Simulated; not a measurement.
# O6Co2Ba2, r2SCAN: a self-consistent calculation at fixed positions

Program: an electronic-structure code (development build), plane waves with its own PAW datasets. The cell is a slab in vacuum. It was generated, and needn't be a real material.

## Input

Lengths are in Å, energies in eV and positions fractional. Keys for the starting density, mixing and convergence are left out.

```yaml
crystal:
  lattice:
    - [5.551406, 0.0, 0.0]
    - [0.066104, 4.709669, 0.0]
    - [0.0, 0.0, 20.07847023]
  atoms:
    - { symbol: O, position: [0.2415, 0.486388, 0.56952062] }
    - { symbol: O, position: [0.025633, 0.492295, 0.46462325] }
    - { symbol: O, position: [0.469293, 0.494596, 0.46516049] }
    - { symbol: Co, position: [0.243261, 0.248499, 0.5015488], spin: 3.0 }
    - { symbol: Co, position: [0.24756, 0.734683, 0.50206608], spin: 3.0 }
    - { symbol: Ba, position: [0.737226, 0.49664, 0.57666098] }
    - { symbol: Ba, position: [0.748113, 0.999289, 0.42333903] }
    - { symbol: O, position: [0.243656, 0.991653, 0.42935803] }
    - { symbol: O, position: [0.466079, 0.995963, 0.53116041] }
    - { symbol: O, position: [0.026795, 0.991619, 0.53241368] }
kpoints:
  mp_grid: { grid: [3, 4, 1], shift: [0.5, 0.5, 0.0] }
magnetization:
  spin_polarized: true
scf:
  occupations: { method: fermi_dirac, width: 0.0131 }
hamiltonian:
  pseudopotentials: { kind: paw }
  xc: r2scan
efield:
  axis: 3
  dipole_correction: true
basis:
  ecutwfc: 500
```

## Result

- Free energy: -25605.7091 eV per cell, -2560.5709 eV per atom (its zero depends on the PAW datasets)
- Energy extrapolated to zero smearing: -25605.7091 eV per cell
- Valence electrons: 90
- k-points at the start of the run: 6
- Spin: collinear
- Total spin moment of the cell: about 2.0 μB

Electrons near each atom are the smooth valence density's integral over a sphere (radii in Å: O 0.95, Co 1.39, Ba 1.40). The spheres may overlap, only waves up to 11 Å⁻¹ are summed, and the values aren't ionic charges. The spin moments are the program's own, from other spheres that don't overlap.

| Atom | Electrons | Spin moment, μB |
|---|---|---|
| O 1 | 5.76 | 0.11 |
| O 2 | 5.72 | 0.06 |
| O 3 | 5.72 | 0.04 |
| Co 4 | 19.01 | 0.78 |
| Co 5 | 18.91 | 0.76 |
| Ba 6 | 7.33 | 0.00 |
| Ba 7 | 7.33 | 0.00 |
| O 8 | 5.66 | 0.06 |
| O 9 | 5.75 | 0.04 |
| O 10 | 5.75 | 0.01 |

Long-wave Fourier components of the smooth valence density, as its integral over the cell times exp(-iG·r), in electrons:

| h k l | d, Å | Re | Im |
|---|---|---|---|
| 0 0 1 | 20.078 | -85.2 | 0.08 |
| 0 0 2 | 10.039 | 72.3 | -0.21 |
| 0 0 3 | 6.693 | -54.9 | 0.43 |
| 1 0 0 | 5.551 | 0.86 | -32.3 |
| 1 0 1 | 5.350 | -0.57 | 32.3 |
| 1 0 -1 | 5.350 | -1.16 | 32.6 |
| 0 0 4 | 5.020 | 37.6 | -0.75 |
| 1 0 2 | 4.858 | 0.25 | -32.5 |
| 1 0 -2 | 4.858 | 1.46 | -32.9 |
| 0 1 0 | 4.710 | -1.22 | -0.37 |
| 0 1 1 | 4.585 | 1.35 | -5.24 |
| 0 1 -1 | 4.585 | 1.02 | 5.91 |
| 1 0 3 | 4.273 | 0.12 | 32.1 |
| 1 0 -3 | 4.273 | -1.75 | 32.5 |

This state isn't known to be the ground state.
